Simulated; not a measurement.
# Sc6RhTe2, a composed functional: a self-consistent calculation at fixed positions

Program: an electronic-structure code (development build), plane waves with its own PAW datasets. The cell is strained, with displaced atoms. It was generated, and needn't be a real material.

## Input

Lengths are in Å, energies in eV and positions fractional. Keys for the starting density, mixing and convergence are left out.

```yaml
crystal:
  lattice:
    - [3.903173, 6.727057, 0.049572]
    - [-3.894767, 6.722204, 0.026387]
    - [0.011529, 0.021807, 3.838958]
  atoms:
    - { symbol: Sc, position: [0.265182, 0.762195, 0.015039] }
    - { symbol: Sc, position: [0.751239, 0.972542, 0.013966] }
    - { symbol: Sc, position: [0.955366, 0.224145, 0.014191] }
    - { symbol: Sc, position: [0.562379, 0.379084, 0.478967] }
    - { symbol: Sc, position: [0.401614, 0.014694, 0.467746] }
    - { symbol: Sc, position: [0.993203, 0.624846, 0.599871] }
    - { symbol: Rh, position: [0.960121, 0.999258, 0.505886] }
    - { symbol: Te, position: [0.335778, 0.304415, 0.971005] }
    - { symbol: Te, position: [0.680322, 0.655992, 0.0107] }
kpoints:
  mp_grid: { grid: [2, 2, 3], shift: [0, 0, 0] }
magnetization:
  spin_polarized: false
scf:
  occupations: { method: fermi_dirac }
hamiltonian:
  pseudopotentials: { kind: paw }
  xc: { preset: r2scan0, exx: 0.314 }
basis:
  ecutwfc: 500
```

## Result

The hybrid ran on the mesh above. Its free energy and density were then corrected to a 3×3×5 mesh, by adding the change that an r2SCAN run showed between the two meshes.

- Free energy: -33247.6155 eV per cell, -3694.1795 eV per atom (its zero depends on the PAW datasets)
- Valence electrons: 115
- k-points at the start of the run: 8
- Spin: not polarised

Electrons near each atom are the smooth valence density's integral over a sphere (radii in Å: Sc 1.40, Rh 1.40, Te 1.40). The spheres may overlap, only waves up to 11 Å⁻¹ are summed, and the values aren't ionic charges.

| Atom | Electrons |
|---|---|
| Sc 1 | 9.37 |
| Sc 2 | 9.68 |
| Sc 3 | 9.52 |
| Sc 4 | 9.41 |
| Sc 5 | 9.46 |
| Sc 6 | 9.43 |
| Rh 7 | 16.52 |
| Te 8 | 14.36 |
| Te 9 | 14.33 |

Long-wave Fourier components of the smooth valence density, as its integral over the cell times exp(-iG·r), in electrons:

| h k l | d, Å | Re | Im |
|---|---|---|---|
| 1 0 0 | 6.749 | 3.11 | 5.75 |
| 0 1 0 | 6.742 | 10.6 | -0.48 |
| 1 1 0 | 6.724 | 4.36 | 7.01 |
| 1 -1 0 | 3.899 | 20.0 | -3.21 |
| 2 1 0 | 3.888 | 19.0 | 4.58 |
| 1 2 0 | 3.884 | 17.8 | 0.31 |
| 0 0 1 | 3.839 | 10.9 | 1.65 |
| 2 0 0 | 3.375 | 4.82 | 14.2 |
| 0 2 0 | 3.371 | -0.09 | -3.14 |
| 2 2 0 | 3.362 | 8.00 | -1.29 |
| 1 0 1 | 3.352 | -7.12 | 5.91 |
| 1 1 1 | 3.350 | -16.4 | -11.1 |
| 0 1 1 | 3.337 | -11.4 | -2.55 |
| 0 1 -1 | 3.335 | -9.24 | 5.67 |

This state isn't known to be the ground state.
